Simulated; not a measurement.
# H4Ti2Fe2OsF6K, PBE +U: a self-consistent calculation at fixed positions

Program: an electronic-structure code (development build), plane waves with its own PAW datasets. The cell is a stack of two films. It was generated, and needn't be a real material.

## Input

Lengths are in Å, energies in eV and positions fractional. Keys for the starting density, mixing and convergence are left out.

```yaml
crystal:
  lattice:
    - [4.848982, -0.005805, -0.006516]
    - [-0.595672, -4.852185, 0.028422]
    - [-0.011409, -0.048666, 8.576466]
  atoms:
    - { symbol: H, position: [0.60545, 0.520546, 0.084524] }
    - { symbol: Ti, position: [0.83921, 0.797341, 0.234842], spin: 1.0 }
    - { symbol: Ti, position: [0.362425, 0.253774, 0.23615], spin: 1.0 }
    - { symbol: H, position: [0.603453, 0.027516, 0.079648] }
    - { symbol: H, position: [0.101944, 0.522419, 0.238807] }
    - { symbol: H, position: [0.096171, 0.025916, 0.083623] }
    - { symbol: Fe, position: [0.327618, 0.71695, 0.080085], spin: 4.0 }
    - { symbol: Fe, position: [0.851304, 0.332733, 0.081733], spin: -4.0 }
    - { symbol: Os, position: [0.308749, 0.543922, 0.8825], spin: -2.0 }
    - { symbol: F, position: [0.444011, 0.360047, 0.710256] }
    - { symbol: F, position: [0.065264, 0.241055, 0.950407] }
    - { symbol: F, position: [0.048792, 0.680774, 0.765793] }
    - { symbol: F, position: [0.303581, 0.859809, 0.44352] }
    - { symbol: F, position: [0.527554, 0.83219, 0.82648] }
    - { symbol: F, position: [0.693522, 0.568389, 0.408171] }
    - { symbol: K, position: [0.876058, 0.115521, 0.58117] }
kpoints:
  mp_grid: { grid: [4, 4, 2], shift: [0.0, 0.5, 0.5] }
magnetization:
  spin_polarized: true
scf:
  occupations: { method: gaussian, width: 0.2128 }
hamiltonian:
  pseudopotentials: { kind: paw }
  xc: pbe
  hubbard:
    projectors: atomic
    sites:
      - { species: Fe, l: d, u_eff: 3.66 }
      - { species: Ti, l: d, u_eff: 4.8 }
basis:
  ecutwfc: 420
```

## Result

- Free energy: -31777.3496 eV per cell, -1986.0843 eV per atom (its zero depends on the PAW datasets)
- Energy extrapolated to zero smearing: -31777.2938 eV per cell
- Valence electrons: 127
- k-points at the start of the run: 16
- Spin: collinear
- Total spin moment of the cell: about -0.2 μB

Electrons near each atom are the smooth valence density's integral over a sphere (radii in Å: H 0.66, Ti 1.40, Fe 1.40, Os 1.40, F 0.96, K 1.40). The spheres may overlap, only waves up to 11 Å⁻¹ are summed, and the values aren't ionic charges. The spin moments are the program's own, from other spheres that don't overlap.

| Atom | Electrons | Spin moment, μB |
|---|---|---|
| H 1 | 0.76 | 0.00 |
| Ti 2 | 11.00 | -1.07 |
| Ti 3 | 10.68 | 1.15 |
| H 4 | 0.68 | 0.00 |
| H 5 | 0.70 | 0.01 |
| H 6 | 0.67 | -0.01 |
| Fe 7 | 17.02 | 1.42 |
| Fe 8 | 16.87 | -1.96 |
| Os 9 | 16.90 | 0.23 |
| F 10 | 6.74 | 0.03 |
| F 11 | 7.02 | -0.03 |
| F 12 | 6.80 | 0.04 |
| F 13 | 6.61 | -0.01 |
| F 14 | 6.89 | 0.01 |
| F 15 | 6.71 | -0.01 |
| K 16 | 7.80 | 0.00 |

Long-wave Fourier components of the smooth valence density, as its integral over the cell times exp(-iG·r), in electrons:

| h k l | d, Å | Re | Im |
|---|---|---|---|
| 0 0 1 | 8.576 | 31.4 | -9.93 |
| 0 1 0 | 4.853 | -19.1 | 7.92 |
| 1 0 0 | 4.814 | -3.77 | -12.6 |
| 0 0 2 | 4.288 | -1.45 | -5.83 |
| 0 1 1 | 4.244 | -16.8 | -5.37 |
| 0 1 -1 | 4.203 | -15.7 | 3.31 |
| 1 0 -1 | 4.200 | -7.86 | -10.7 |
| 1 0 1 | 4.195 | 12.2 | -15.6 |
| 1 -1 0 | 3.644 | -6.13 | 15.5 |
| 1 -1 -1 | 3.366 | -0.97 | 25.0 |
| 1 -1 1 | 3.343 | -28.6 | 20.2 |
| 0 1 2 | 3.232 | -13.1 | -9.50 |
| 1 1 0 | 3.228 | 15.0 | -4.54 |
| 1 0 -2 | 3.204 | -3.69 | 7.88 |

A later search on this cell and these settings reached a state 1.8 meV per atom lower, so the state above isn't the ground state.
